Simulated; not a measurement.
# Au2Sn2Y2, r2SCAN: a self-consistent calculation at fixed positions

Program: an electronic-structure code (development build), plane waves with its own PAW datasets. The cell is a known structure type with other elements put in, then strained and with its atoms displaced. It was generated, and needn't be a real material.

## Input

Lengths are in Å, energies in eV and positions fractional. Keys for the starting density, mixing and convergence are left out.

```yaml
crystal:
  lattice:
    - [-2.319981, 3.686994, 3.900918]
    - [4.650893, 0.047134, -0.036707]
    - [2.39429, 3.725963, -3.893462]
  atoms:
    - { symbol: Au, position: [0.919595, 0.706865, 0.53579] }
    - { symbol: Au, position: [0.462401, 0.692895, 0.102092] }
    - { symbol: Sn, position: [0.318843, 0.005452, 0.327132] }
    - { symbol: Sn, position: [0.711144, 0.01605, 0.669975] }
    - { symbol: "Y", position: [0.300527, 0.305131, 0.679632] }
    - { symbol: "Y", position: [0.907635, 0.370791, 0.100933] }
kpoints:
  mp_grid: { grid: [4, 5, 4], shift: [0.5, 0.5, 0.5] }
magnetization:
  spin_polarized: false
scf:
  occupations: { method: gaussian, width: 0.1499 }
  lower_state_search: "off"
hamiltonian:
  pseudopotentials: { kind: paw }
  xc: r2scan
basis:
  ecutwfc: 500
```

## Result

- Free energy: -46127.6680 eV per cell, -7687.9447 eV per atom (its zero depends on the PAW datasets)
- Energy extrapolated to zero smearing: -46127.6572 eV per cell
- Valence electrons: 88
- k-points at the start of the run: 40
- Spin: not polarised

Electrons near each atom are the smooth valence density's integral over a sphere (radii in Å: Au 1.40, Sn 1.40, Y 1.40). The spheres may overlap, only waves up to 11 Å⁻¹ are summed, and the values aren't ionic charges.

| Atom | Electrons |
|---|---|
| Au 1 | 18.13 |
| Au 2 | 17.99 |
| Sn 3 | 12.63 |
| Sn 4 | 12.53 |
| Y 5 | 8.88 |
| Y 6 | 8.79 |

Long-wave Fourier components of the smooth valence density, as the integral over the cell of the density times exp(-iG·r), in electrons:

| h k l | d, Å | Re | Im |
|---|---|---|---|
| 1 0 0 | 5.365 | -4.83 | 1.38 |
| 0 0 1 | 5.353 | -10.6 | -3.56 |
| 1 -1 -1 | 4.017 | -2.63 | 15.8 |
| 0 1 1 | 3.975 | -4.12 | -0.57 |
| 0 1 0 | 3.960 | 4.13 | 14.5 |
| 1 -1 0 | 3.904 | -1.97 | 2.26 |
| 1 0 -1 | 3.878 | -2.65 | -11.4 |
| 1 0 1 | 3.706 | -25.8 | 3.19 |
| 1 -1 -2 | 2.794 | -17.5 | -4.19 |
| 2 -1 -1 | 2.772 | -10.8 | -2.01 |
| 1 1 0 | 2.759 | -10.5 | -2.16 |
| 0 1 2 | 2.746 | -4.74 | 23.5 |
| 0 1 -1 | 2.731 | -15.3 | -4.30 |
| 1 1 1 | 2.731 | -9.58 | -25.9 |

This state isn't known to be the ground state.
